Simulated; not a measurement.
# Al17N18, LDA: a self-consistent calculation at fixed positions

Program: an electronic-structure code (development build), plane waves with its own PAW datasets. The cell is a crystal's, with a point defect. It was generated, and needn't be a real material.

## Input

Lengths are in Å, energies in eV and positions fractional. Keys for the starting density, mixing and convergence are left out.

```yaml
crystal:
  lattice:
    - [9.26843334, 0.0, 0.0]
    - [-4.63421667, 8.02669873, 0.0]
    - [0.0, 0.0, 4.98950662]
  atoms:
    - { symbol: Al, position: [0.111111111, 0.222222222, 0.0] }
    - { symbol: Al, position: [0.111111111, 0.555555556, 0.0] }
    - { symbol: Al, position: [0.444444444, 0.888888889, 0.0] }
    - { symbol: Al, position: [0.444444444, 0.222222222, 0.0] }
    - { symbol: Al, position: [0.444444444, 0.555555556, 0.0] }
    - { symbol: Al, position: [0.777777778, 0.888888889, 0.0] }
    - { symbol: Al, position: [0.777777778, 0.222222222, 0.0] }
    - { symbol: Al, position: [0.777777778, 0.555555556, 0.0] }
    - { symbol: Al, position: [0.222222222, 0.777777778, 0.5] }
    - { symbol: Al, position: [0.222222222, 0.111111111, 0.5] }
    - { symbol: Al, position: [0.222222222, 0.444444444, 0.5] }
    - { symbol: Al, position: [0.555555556, 0.777777778, 0.5] }
    - { symbol: Al, position: [0.555555556, 0.111111111, 0.5] }
    - { symbol: Al, position: [0.555555556, 0.444444444, 0.5] }
    - { symbol: Al, position: [0.888888889, 0.777777778, 0.5] }
    - { symbol: Al, position: [0.888888889, 0.111111111, 0.5] }
    - { symbol: Al, position: [0.888888889, 0.444444444, 0.5] }
    - { symbol: "N", position: [0.111111111, 0.888888889, 0.379], spin: 0.5 }
    - { symbol: "N", position: [0.111111111, 0.222222222, 0.379] }
    - { symbol: "N", position: [0.111111111, 0.555555556, 0.379] }
    - { symbol: "N", position: [0.444444444, 0.888888889, 0.379] }
    - { symbol: "N", position: [0.444444444, 0.222222222, 0.379] }
    - { symbol: "N", position: [0.444444444, 0.555555556, 0.379] }
    - { symbol: "N", position: [0.777777778, 0.888888889, 0.379] }
    - { symbol: "N", position: [0.777777778, 0.222222222, 0.379] }
    - { symbol: "N", position: [0.777777778, 0.555555556, 0.379] }
    - { symbol: "N", position: [0.222222222, 0.777777778, 0.879], spin: 0.5 }
    - { symbol: "N", position: [0.222222222, 0.111111111, 0.879], spin: 0.5 }
    - { symbol: "N", position: [0.222222222, 0.444444444, 0.879] }
    - { symbol: "N", position: [0.555555556, 0.777777778, 0.879] }
    - { symbol: "N", position: [0.555555556, 0.111111111, 0.879] }
    - { symbol: "N", position: [0.555555556, 0.444444444, 0.879] }
    - { symbol: "N", position: [0.888888889, 0.777777778, 0.879], spin: 0.5 }
    - { symbol: "N", position: [0.888888889, 0.111111111, 0.879] }
    - { symbol: "N", position: [0.888888889, 0.444444444, 0.879] }
kpoints:
  mp_grid: { grid: [3, 3, 4], shift: [0.0, 0.0, 0.0] }
magnetization:
  spin_polarized: true
scf:
  occupations: { method: fermi_dirac, width: 0.0149 }
hamiltonian:
  pseudopotentials: { kind: paw }
  xc: lda
basis:
  ecutwfc: 420
total_charge: -1
```

## Result

- Free energy: -15486.6608 eV per cell, -442.4760 eV per atom (its zero depends on the PAW datasets)
- Energy extrapolated to zero smearing: -15486.6597 eV per cell
- Valence electrons: 142
- k-points at the start of the run: 10
- Spin: collinear
- Total spin moment of the cell: about 2.0 μB

Electrons near each atom are the smooth valence density's integral over a sphere (radii in Å: Al 1.40, N 1.02). The spheres may overlap, only waves up to 11 Å⁻¹ are summed, and the values aren't ionic charges. The spin moments are the program's own, from other spheres that don't overlap.

| Atom | Electrons | Spin moment, μB |
|---|---|---|
| Al 1 | 3.53 | 0.00 |
| Al 2 | 3.53 | 0.00 |
| Al 3 | 3.53 | 0.00 |
| Al 4 | 3.53 | 0.00 |
| Al 5 | 3.54 | 0.00 |
| Al 6 | 3.53 | 0.00 |
| Al 7 | 3.56 | 0.00 |
| Al 8 | 3.53 | 0.00 |
| Al 9 | 3.51 | 0.00 |
| Al 10 | 3.51 | 0.00 |
| Al 11 | 3.55 | 0.00 |
| Al 12 | 3.55 | 0.00 |
| Al 13 | 3.54 | 0.00 |
| Al 14 | 3.55 | 0.00 |
| Al 15 | 3.51 | 0.00 |
| Al 16 | 3.54 | 0.00 |
| Al 17 | 3.54 | 0.00 |
| N 18 | 4.89 | 0.46 |
| N 19 | 5.17 | 0.00 |
| N 20 | 5.17 | 0.00 |
| N 21 | 5.17 | 0.00 |
| N 22 | 5.17 | 0.00 |
| N 23 | 5.18 | 0.00 |
| N 24 | 5.17 | 0.00 |
| N 25 | 5.18 | 0.00 |
| N 26 | 5.17 | 0.00 |
| N 27 | 4.93 | 0.29 |
| N 28 | 4.93 | 0.29 |
| N 29 | 5.17 | 0.03 |
| N 30 | 5.17 | 0.03 |
| N 31 | 5.18 | 0.00 |
| N 32 | 5.17 | 0.03 |
| N 33 | 4.93 | 0.29 |
| N 34 | 5.18 | 0.00 |
| N 35 | 5.18 | 0.00 |

Long-wave Fourier components of the smooth valence density, as its integral over the cell times exp(-iG·r), in electrons:

| h k l | d, Å | Re | Im |
|---|---|---|---|
| 0 1 0 | 8.027 | -1.70 | -1.43 |
| 1 0 0 | 8.027 | -1.70 | 1.43 |
| 1 -1 0 | 8.027 | -0.39 | 2.18 |
| 0 0 1 | 4.989 | -1.46 | 0.07 |
| 1 1 0 | 4.634 | -1.44 | 0.00 |
| 1 -2 0 | 4.634 | 0.72 | 1.24 |
| 2 -1 0 | 4.634 | 0.72 | 1.24 |
| 0 1 1 | 4.237 | -0.91 | -0.72 |
| 0 1 -1 | 4.237 | -0.86 | -0.77 |
| 1 0 1 | 4.237 | -0.86 | 0.77 |
| 1 0 -1 | 4.237 | -0.91 | 0.72 |
| 1 -1 1 | 4.237 | -0.17 | 1.14 |
| 1 -1 -1 | 4.237 | -0.23 | 1.13 |
| 0 2 0 | 4.013 | -0.24 | -1.11 |

This state isn't known to be the ground state.
